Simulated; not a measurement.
# Sb4As2Se4, r2SCAN: a self-consistent calculation at fixed positions

Program: an electronic-structure code (development build), plane waves with its own PAW datasets. The cell is a known structure type with other elements put in, then strained and with its atoms displaced. It was generated, and needn't be a real material.

## Input

Lengths are in Å, energies in eV and positions fractional. Keys for the starting density, mixing and convergence are left out.

```yaml
crystal:
  lattice:
    - [0.025359, 4.026857, 0.00357]
    - [5.445559, -1.979, -0.019344]
    - [0.001691, 2.002938, -11.676633]
  atoms:
    - { symbol: Sb, position: [0.071783, 0.769603, 0.833035] }
    - { symbol: Sb, position: [0.027838, 0.257332, 0.182175] }
    - { symbol: Sb, position: [0.830475, 0.237199, 0.61995] }
    - { symbol: Sb, position: [0.085534, 0.772702, 0.415341] }
    - { symbol: As, position: [0.38234, 0.768563, 0.974845] }
    - { symbol: As, position: [0.584308, 0.20078, 0.004212] }
    - { symbol: Se, position: [0.199611, 0.174164, 0.754945] }
    - { symbol: Se, position: [0.80175, 0.797409, 0.243351] }
    - { symbol: Se, position: [0.571751, 0.792666, 0.586292] }
    - { symbol: Se, position: [0.377327, 0.133709, 0.413304] }
kpoints:
  mp_grid: { grid: [5, 4, 2], shift: [0.0, 0.5, 0.0] }
magnetization:
  spin_polarized: false
scf:
  occupations: { method: fermi_dirac }
  lower_state_search: "off"
hamiltonian:
  pseudopotentials: { kind: paw }
  xc: r2scan
basis:
  ecutwfc: 500
```

## Result

- Free energy: -57634.2287 eV per cell, -5763.4229 eV per atom (its zero depends on the PAW datasets)
- Energy extrapolated to zero smearing: -57634.2124 eV per cell
- Valence electrons: 154
- k-points at the start of the run: 20
- Spin: not polarised

Electrons near each atom are the smooth valence density's integral over a sphere (radii in Å: Sb 1.40, As 1.40, Se 1.40). The spheres may overlap, only waves up to 11 Å⁻¹ are summed, and the values aren't ionic charges.

| Atom | Electrons |
|---|---|
| Sb 1 | 13.32 |
| Sb 2 | 12.90 |
| Sb 3 | 13.09 |
| Sb 4 | 13.63 |
| As 5 | 14.27 |
| As 6 | 13.92 |
| Se 7 | 15.25 |
| Se 8 | 15.08 |
| Se 9 | 15.16 |
| Se 10 | 15.61 |

Long-wave Fourier components of the smooth valence density, as its integral over the cell times exp(-iG·r), in electrons:

| h k l | d, Å | Re | Im |
|---|---|---|---|
| 0 0 1 | 11.678 | -6.32 | 3.71 |
| 0 0 2 | 5.839 | 2.97 | 3.07 |
| 0 1 0 | 5.458 | 32.7 | 4.53 |
| 0 1 1 | 4.949 | -3.22 | -1.61 |
| 0 1 -1 | 4.940 | -10.6 | -3.61 |
| 0 1 2 | 3.992 | -19.0 | 13.2 |
| 0 1 -2 | 3.983 | 21.7 | -0.32 |
| 0 0 3 | 3.893 | 6.85 | 4.82 |
| 1 0 0 | 3.745 | 3.01 | -7.80 |
| 1 0 1 | 3.744 | 7.52 | -8.48 |
| 1 -1 0 | 3.716 | -4.47 | -6.05 |
| 1 -1 1 | 3.713 | -13.0 | -4.98 |
| 1 0 -1 | 3.411 | -13.5 | 0.66 |
| 1 0 2 | 3.409 | -8.33 | 1.24 |

This state isn't known to be the ground state.
